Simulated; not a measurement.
# Cu6S8P2, LDA: a self-consistent calculation at fixed positions

Program: an electronic-structure code (development build), plane waves with its own PAW datasets. The cell matches entry 1536131 of the Crystallography Open Database, at 1.020 times its volume per atom.

## Input

Lengths are in Å, energies in eV and positions fractional. Keys for the starting density, mixing and convergence are left out.

```yaml
crystal:
  lattice:
    - [6.502459, 0.0, 0.0]
    - [0.0, 7.478835, 0.0]
    - [0.0, 0.0, 6.220619]
  atoms:
    - { symbol: Cu, position: [0.165, 0.0, 0.5] }
    - { symbol: Cu, position: [0.835, 0.5, 0.0] }
    - { symbol: S, position: [0.33, 0.255, 0.367] }
    - { symbol: S, position: [0.67, 0.245, 0.867] }
    - { symbol: S, position: [0.67, 0.755, 0.867] }
    - { symbol: S, position: [0.33, 0.745, 0.367] }
    - { symbol: P, position: [0.82, 0.0, 0.0] }
    - { symbol: P, position: [0.18, 0.5, 0.5] }
    - { symbol: Cu, position: [0.333, 0.245, 0.99] }
    - { symbol: Cu, position: [0.667, 0.255, 0.49] }
    - { symbol: Cu, position: [0.667, 0.745, 0.49] }
    - { symbol: Cu, position: [0.333, 0.755, 0.99] }
    - { symbol: S, position: [0.83, 0.0, 0.36] }
    - { symbol: S, position: [0.17, 0.5, 0.86] }
    - { symbol: S, position: [0.14, 0.0, 0.875] }
    - { symbol: S, position: [0.86, 0.5, 0.375] }
kpoints:
  mp_grid: { grid: [3, 3, 3], shift: [0.0, 0.5, 0.0] }
magnetization:
  spin_polarized: false
scf:
  occupations: { method: methfessel_paxton, width: 0.2445 }
  lower_state_search: "off"
hamiltonian:
  pseudopotentials: { kind: paw }
  xc: lda
basis:
  ecutwfc: 420
```

## Result

- Free energy: -47745.9430 eV per cell, -2984.1214 eV per atom (its zero depends on the PAW datasets)
- Energy extrapolated to zero smearing: -47745.9505 eV per cell
- Valence electrons: 172
- k-points at the start of the run: 8
- Spin: not polarised

Electrons near each atom are the smooth valence density's integral over a sphere (radii in Å: Cu 1.40, S 1.32, P 1.39). The spheres may overlap, only waves up to 11 Å⁻¹ are summed, and the values aren't ionic charges.

| Atom | Electrons |
|---|---|
| Cu 1 | 18.67 |
| Cu 2 | 18.67 |
| S 3 | 5.37 |
| S 4 | 5.37 |
| S 5 | 5.37 |
| S 6 | 5.37 |
| P 7 | 4.71 |
| P 8 | 4.71 |
| Cu 9 | 18.69 |
| Cu 10 | 18.69 |
| Cu 11 | 18.69 |
| Cu 12 | 18.69 |
| S 13 | 5.38 |
| S 14 | 5.38 |
| S 15 | 5.39 |
| S 16 | 5.39 |

Long-wave Fourier components of the smooth valence density, as its integral over the cell times exp(-iG·r), in electrons:

| h k l | d, Å | Re | Im |
|---|---|---|---|
| 1 0 0 | 6.503 | -12.4 | 0.00 |
| 1 1 0 | 4.907 | 0.00 | -23.9 |
| 1 -1 0 | 4.907 | 0.00 | -23.9 |
| 0 1 1 | 4.782 | -24.4 | 0.00 |
| 0 1 -1 | 4.782 | -24.4 | 0.00 |
| 1 0 1 | 4.495 | 3.03 | -23.1 |
| 1 0 -1 | 4.495 | -3.03 | -23.1 |
| 1 1 1 | 3.853 | -14.3 | 0.28 |
| 1 1 -1 | 3.853 | -14.3 | -0.28 |
| 1 -1 1 | 3.853 | -14.3 | 0.28 |
| 1 -1 -1 | 3.853 | -14.3 | -0.28 |
| 0 2 0 | 3.739 | -27.0 | 0.00 |
| 2 0 0 | 3.251 | -57.6 | 0.00 |
| 1 2 0 | 3.242 | 58.9 | 0.00 |

This state isn't known to be the ground state.
